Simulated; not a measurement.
# Y2Ge4Rh4, PBE: a self-consistent calculation at fixed positions

Program: an electronic-structure code (development build), plane waves with its own PAW datasets. The cell is strained, with displaced atoms. It was generated, and needn't be a real material.

## Input

Lengths are in Å, energies in eV and positions fractional. Keys for the starting density, mixing and convergence are left out.

```yaml
crystal:
  lattice:
    - [-2.032267, 2.031483, 5.055202]
    - [4.063635, 4.6e-05, -0.00038]
    - [9.2e-05, 8.127989, -0.00079]
  atoms:
    - { symbol: "Y", position: [0.99639, 0.00147, 0.999417] }
    - { symbol: "Y", position: [0.003274, 0.012059, 0.502859] }
    - { symbol: Ge, position: [0.754994, 0.371212, 0.31906] }
    - { symbol: Ge, position: [0.764874, 0.393516, 0.798715] }
    - { symbol: Ge, position: [0.241958, 0.604991, 0.193342] }
    - { symbol: Ge, position: [0.242651, 0.618138, 0.685512] }
    - { symbol: Rh, position: [0.514362, 0.263105, 0.612416] }
    - { symbol: Rh, position: [0.502413, 0.256559, 0.128695] }
    - { symbol: Rh, position: [0.497096, 0.723516, 0.876129] }
    - { symbol: Rh, position: [0.516955, 0.750692, 0.35752] }
kpoints:
  mp_grid: { grid: [4, 5, 3], shift: [0.5, 0.0, 0.5] }
magnetization:
  spin_polarized: false
scf:
  occupations: { method: fermi_dirac }
  lower_state_search: "off"
hamiltonian:
  pseudopotentials: { kind: paw }
  xc: pbe
basis:
  ecutwfc: 420
```

## Result

- Free energy: -50496.9468 eV per cell, -5049.6947 eV per atom (its zero depends on the PAW datasets)
- Energy extrapolated to zero smearing: -50496.8709 eV per cell
- Valence electrons: 146
- k-points at the start of the run: 30
- Spin: not polarised

Electrons near each atom are the smooth valence density's integral over a sphere (radii in Å: Y 1.40, Ge 1.40, Rh 1.40). The spheres may overlap, only waves up to 11 Å⁻¹ are summed, and the values aren't ionic charges.

| Atom | Electrons |
|---|---|
| Y 1 | 8.89 |
| Y 2 | 8.92 |
| Ge 3 | 13.76 |
| Ge 4 | 13.53 |
| Ge 5 | 13.59 |
| Ge 6 | 13.46 |
| Rh 7 | 16.64 |
| Rh 8 | 16.58 |
| Rh 9 | 16.55 |
| Rh 10 | 16.64 |

Long-wave Fourier components of the smooth valence density, as its integral over the cell times exp(-iG·r), in electrons:

| h k l | d, Å | Re | Im |
|---|---|---|---|
| 0 0 1 | 7.542 | -1.89 | -1.83 |
| 1 0 1 | 5.188 | -0.21 | 0.50 |
| 1 0 0 | 5.055 | -38.3 | 2.77 |
| 0 0 2 | 3.771 | -19.6 | -0.77 |
| 1 -1 0 | 3.771 | -13.8 | 1.18 |
| 1 0 2 | 3.771 | -16.7 | -0.21 |
| 0 1 0 | 3.770 | -23.0 | -1.29 |
| 1 0 -1 | 3.621 | -0.09 | -4.83 |
| 1 -1 1 | 3.577 | 4.13 | 2.13 |
| 0 1 1 | 3.577 | -1.36 | 0.64 |
| 1 -1 -1 | 3.200 | 0.77 | 2.22 |
| 0 1 -1 | 3.199 | 0.69 | 4.77 |
| 0 1 2 | 2.874 | 6.56 | -3.13 |
| 1 -1 2 | 2.873 | 6.18 | -1.19 |

This state isn't known to be the ground state.
